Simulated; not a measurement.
# S8Tl4Au2P2, a composed functional: a self-consistent calculation at fixed positions

Program: an electronic-structure code (development build), plane waves with its own PAW datasets. The cell is strained, with displaced atoms. It was generated, and needn't be a real material.

## Input

Lengths are in Å, energies in eV and positions fractional. Keys for the starting density, mixing and convergence are left out.

```yaml
crystal:
  lattice:
    - [6.257052, 0.086931, 0.10434]
    - [0.089758, 6.349862, -0.098748]
    - [-0.448238, -0.144102, 8.969175]
  atoms:
    - { symbol: S, position: [0.878984, 0.502712, 0.258667] }
    - { symbol: S, position: [0.118004, 0.972656, 0.768793] }
    - { symbol: S, position: [0.108663, 0.504422, 0.753885] }
    - { symbol: S, position: [0.87984, 0.013262, 0.209389] }
    - { symbol: Tl, position: [0.444243, 0.241601, 0.149972] }
    - { symbol: Tl, position: [0.575378, 0.756125, 0.84817] }
    - { symbol: S, position: [0.299938, 0.249129, 0.509149] }
    - { symbol: S, position: [0.670995, 0.736998, 0.478067] }
    - { symbol: Au, position: [0.019035, 0.502971, 0.003584] }
    - { symbol: Au, position: [0.017956, 0.999705, 0.987532] }
    - { symbol: P, position: [0.296657, 0.213561, 0.708166] }
    - { symbol: P, position: [0.69374, 0.778589, 0.276556] }
    - { symbol: Tl, position: [0.784646, 0.259948, 0.543375] }
    - { symbol: Tl, position: [0.206876, 0.734197, 0.437887] }
    - { symbol: S, position: [0.526705, 0.274451, 0.845578] }
    - { symbol: S, position: [0.457047, 0.750735, 0.155419] }
kpoints:
  mp_grid: { grid: [3, 3, 2], shift: [0.5, 0.5, 0.0] }
magnetization:
  spin_polarized: false
scf:
  occupations: { method: cold, width: 0.0281 }
  lower_state_search: "off"
hamiltonian:
  pseudopotentials: { kind: paw }
  xc: { exchange: { rpw86: 0.52, b88: 0.48 }, correlation: lda }
basis:
  ecutwfc: 420
```

## Result

- Free energy: -82003.5208 eV per cell, -5125.2200 eV per atom (its zero depends on the PAW datasets)
- Energy extrapolated to zero smearing: -82003.5208 eV per cell
- Valence electrons: 148
- k-points at the start of the run: 10
- Spin: not polarised

Electrons near each atom are the smooth valence density's integral over a sphere (radii in Å: S 1.32, Tl 1.40, Au 1.40, P 1.39). The spheres may overlap, only waves up to 11 Å⁻¹ are summed, and the values aren't ionic charges.

| Atom | Electrons |
|---|---|
| S 1 | 5.56 |
| S 2 | 5.93 |
| S 3 | 5.51 |
| S 4 | 5.76 |
| Tl 5 | 11.22 |
| Tl 6 | 11.20 |
| S 7 | 5.79 |
| S 8 | 5.76 |
| Au 9 | 17.88 |
| Au 10 | 18.25 |
| P 11 | 6.21 |
| P 12 | 6.43 |
| Tl 13 | 11.21 |
| Tl 14 | 11.23 |
| S 15 | 5.69 |
| S 16 | 5.82 |

Long-wave Fourier components of the smooth valence density, as the integral over the cell of the density times exp(-iG·r), in electrons:

| h k l | d, Å | Re | Im |
|---|---|---|---|
| 0 0 1 | 8.972 | 22.3 | -0.63 |
| 0 1 0 | 6.346 | -0.51 | 1.06 |
| 1 0 0 | 6.253 | 17.5 | -3.10 |
| 0 1 -1 | 5.259 | -0.53 | -0.39 |
| 1 0 -1 | 5.210 | 11.5 | -4.49 |
| 0 1 1 | 5.106 | 7.29 | 2.30 |
| 1 0 1 | 5.053 | 20.7 | -1.42 |
| 1 1 0 | 4.515 | -0.97 | 0.52 |
| 0 0 2 | 4.486 | 22.3 | 3.12 |
| 1 -1 0 | 4.396 | -1.27 | -1.13 |
| 1 1 -1 | 4.109 | -17.2 | 1.16 |
| 1 1 1 | 3.961 | -2.95 | 2.06 |
| 1 -1 -1 | 3.949 | 16.7 | -3.47 |
| 1 -1 1 | 3.946 | 7.85 | 3.17 |

This state isn't known to be the ground state.
